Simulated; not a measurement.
# Ga2Sb2P, r2SCAN: a self-consistent calculation at fixed positions

Program: an electronic-structure code (development build), plane waves with its own PAW datasets. The cell is a crystal's, with a point defect. It was generated, and needn't be a real material.

## Input

Lengths are in Å, energies in eV and positions fractional. Keys for the starting density, mixing and convergence are left out.

```yaml
crystal:
  lattice:
    - [-3.089233, -0.007417, 3.088932]
    - [3.100273, -0.019786, 3.099972]
    - [-0.012369, 6.159379, -0.027203]
  atoms:
    - { symbol: Ga, position: [0.983904, 0.988575, 0.014502] }
    - { symbol: Ga, position: [0.489022, 0.524891, 0.511365] }
    - { symbol: Sb, position: [0.023772, 0.976084, 0.519642] }
    - { symbol: Sb, position: [0.497651, 0.504497, 0.97553] }
    - { symbol: P, position: [0.520251, 0.944208, 0.276725] }
kpoints:
  mp_grid: { grid: [4, 4, 3], shift: [0.5, 0.5, 0.0] }
magnetization:
  spin_polarized: false
scf:
  occupations: { method: fermi_dirac }
hamiltonian:
  pseudopotentials: { kind: paw }
  xc: r2scan
basis:
  ecutwfc: 500
```

## Result

- Free energy: -21336.2010 eV per cell, -4267.2402 eV per atom (its zero depends on the PAW datasets)
- Energy extrapolated to zero smearing: -21336.1591 eV per cell
- Valence electrons: 61
- k-points at the start of the run: 24
- Spin: not polarised

Electrons near each atom are the smooth valence density's integral over a sphere (radii in Å: Ga 1.40, Sb 1.40, P 1.39). The spheres may overlap, only waves up to 11 Å⁻¹ are summed, and the values aren't ionic charges.

| Atom | Electrons |
|---|---|
| Ga 1 | 11.85 |
| Ga 2 | 12.02 |
| Sb 3 | 13.07 |
| Sb 4 | 13.03 |
| P 5 | 4.60 |

Long-wave Fourier components of the smooth valence density, as its integral over the cell times exp(-iG·r), in electrons:

| h k l | d, Å | Re | Im |
|---|---|---|---|
| 0 0 1 | 6.159 | -0.72 | -0.51 |
| 0 1 0 | 4.384 | 2.77 | 5.47 |
| 1 0 0 | 4.369 | -3.15 | -1.13 |
| 0 1 -1 | 3.587 | -1.22 | 1.99 |
| 1 0 -1 | 3.569 | -0.48 | 2.51 |
| 1 0 1 | 3.558 | 0.82 | 3.40 |
| 0 1 1 | 3.557 | -0.14 | -6.30 |
| 1 -1 0 | 3.095 | 34.2 | 0.90 |
| 1 1 0 | 3.094 | 34.6 | 0.24 |
| 0 0 2 | 3.080 | 33.7 | -1.82 |
| 1 1 -1 | 2.775 | 0.19 | -1.34 |
| 1 -1 1 | 2.770 | 1.51 | 4.27 |
| 1 -1 -1 | 2.761 | -0.06 | -2.33 |
| 1 1 1 | 2.755 | -0.04 | 5.66 |

This state isn't known to be the ground state.
